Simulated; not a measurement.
# Se2CaK, PBE: a self-consistent calculation at fixed positions

Program: an electronic-structure code (development build), plane waves with its own PAW datasets. The cell is a known structure type with other elements put in, then strained and with its atoms displaced. It was generated, and needn't be a real material.

## Input

Lengths are in Å, energies in eV and positions fractional. Keys for the starting density, mixing and convergence are left out.

```yaml
crystal:
  lattice:
    - [4.027734, 0.132202, 0.053851]
    - [-1.899376, 3.461977, -0.098234]
    - [-1.875587, 0.956844, 7.973694]
  atoms:
    - { symbol: Se, position: [0.196728, 0.768534, 0.684204] }
    - { symbol: Se, position: [0.775487, 0.262001, 0.317206] }
    - { symbol: Ca, position: [0.541805, 0.482427, 0.547036] }
    - { symbol: K, position: [0.0571, 0.027631, 0.035897] }
kpoints:
  mp_grid: { grid: [5, 5, 3], shift: [0.5, 0.0, 0.5] }
magnetization:
  spin_polarized: false
scf:
  occupations: { method: fermi_dirac }
  lower_state_search: "off"
hamiltonian:
  pseudopotentials: { kind: paw }
  xc: pbe
basis:
  ecutwfc: 420
```

## Result

- Free energy: -14296.8114 eV per cell, -3574.2028 eV per atom (its zero depends on the PAW datasets)
- Energy extrapolated to zero smearing: -14296.7478 eV per cell
- Valence electrons: 51
- k-points at the start of the run: 38
- Spin: not polarised

Electrons near each atom are the smooth valence density's integral over a sphere (radii in Å: Se 1.40, Ca 1.40, K 1.40). The spheres may overlap, only waves up to 11 Å⁻¹ are summed, and the values aren't ionic charges.

| Atom | Electrons |
|---|---|
| Se 1 | 15.16 |
| Se 2 | 14.92 |
| Ca 3 | 8.78 |
| K 4 | 7.85 |

Long-wave Fourier components of the smooth valence density, as its integral over the cell times exp(-iG·r), in electrons:

| h k l | d, Å | Re | Im |
|---|---|---|---|
| 0 0 1 | 8.017 | -13.1 | 0.89 |
| 0 0 2 | 4.009 | -5.94 | -6.48 |
| 1 0 0 | 3.557 | 5.16 | 0.11 |
| 0 1 0 | 3.504 | -0.17 | -1.70 |
| 1 0 -1 | 3.440 | -11.4 | -2.69 |
| 1 -1 -1 | 3.343 | 2.85 | 1.42 |
| 0 1 1 | 3.342 | -10.3 | -1.14 |
| 1 -1 0 | 3.306 | -10.9 | -7.35 |
| 0 1 -1 | 3.093 | 30.6 | 0.67 |
| 1 0 1 | 3.091 | 26.7 | -4.41 |
| 1 -1 -2 | 2.904 | 27.8 | 5.83 |
| 1 0 -2 | 2.874 | 11.3 | -0.14 |
| 1 -1 1 | 2.832 | 13.2 | 3.80 |
| 0 1 2 | 2.788 | 14.1 | -1.90 |

This state isn't known to be the ground state.
